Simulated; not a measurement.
# F, PBE: a self-consistent calculation at fixed positions

Program: an electronic-structure code (development build), plane waves with its own PAW datasets. The system is an isolated atom, molecule or cluster in a periodic box.

## Input

Lengths are in Å, energies in eV and positions fractional. Keys for the starting density, mixing and convergence are left out.

```yaml
crystal:
  lattice:
    - [7.169055, 0.0, 0.0]
    - [0.0, 7.647885, 0.0]
    - [0.0, 0.0, 6.482543]
  atoms:
    - { symbol: F, position: [0.439634, 0.843247, 0.630181] }
kpoints:
  mp_grid: { grid: [1, 1, 1], shift: [0.0, 0.0, 0.0] }
magnetization:
  spin_polarized: false
scf:
  occupations: { method: fermi_dirac }
  lower_state_search: "off"
hamiltonian:
  pseudopotentials: { kind: paw }
  xc: pbe
basis:
  ecutwfc: 420
```

## Result

- Free energy: -804.0291 eV per cell, -804.0291 eV per atom (its zero depends on the PAW datasets)
- Energy extrapolated to zero smearing: -803.8939 eV per cell
- Valence electrons: 7
- k-points at the start of the run: 1
- Spin: not polarised

Electrons near each atom are the smooth valence density's integral over a sphere (radii in Å: F 0.96). The spheres may overlap, only waves up to 11 Å⁻¹ are summed, and the values aren't ionic charges.

| Atom | Electrons |
|---|---|
| F 1 | 6.24 |

Long-wave Fourier components of the smooth valence density, as its integral over the cell times exp(-iG·r), in electrons:

| h k l | d, Å | Re | Im |
|---|---|---|---|
| 0 1 0 | 7.648 | 3.69 | 5.56 |
| 1 0 0 | 7.169 | -6.16 | -2.46 |
| 0 0 1 | 6.482 | -4.48 | 4.78 |
| 1 1 0 | 5.230 | -1.30 | -6.20 |
| 1 -1 0 | 5.230 | -5.21 | 3.61 |
| 0 1 1 | 4.945 | -6.17 | -1.04 |
| 0 1 -1 | 4.945 | 1.44 | -6.09 |
| 1 0 1 | 4.808 | 5.63 | -2.64 |
| 1 0 -1 | 4.808 | 2.27 | 5.79 |
| 1 1 1 | 4.071 | 5.08 | 3.09 |
| 1 1 -1 | 4.071 | -3.42 | 4.87 |
| 1 -1 1 | 4.071 | 0.87 | -5.89 |
| 1 -1 -1 | 4.071 | 5.82 | 1.25 |
| 0 2 0 | 3.824 | -2.27 | 5.37 |

This state isn't known to be the ground state.
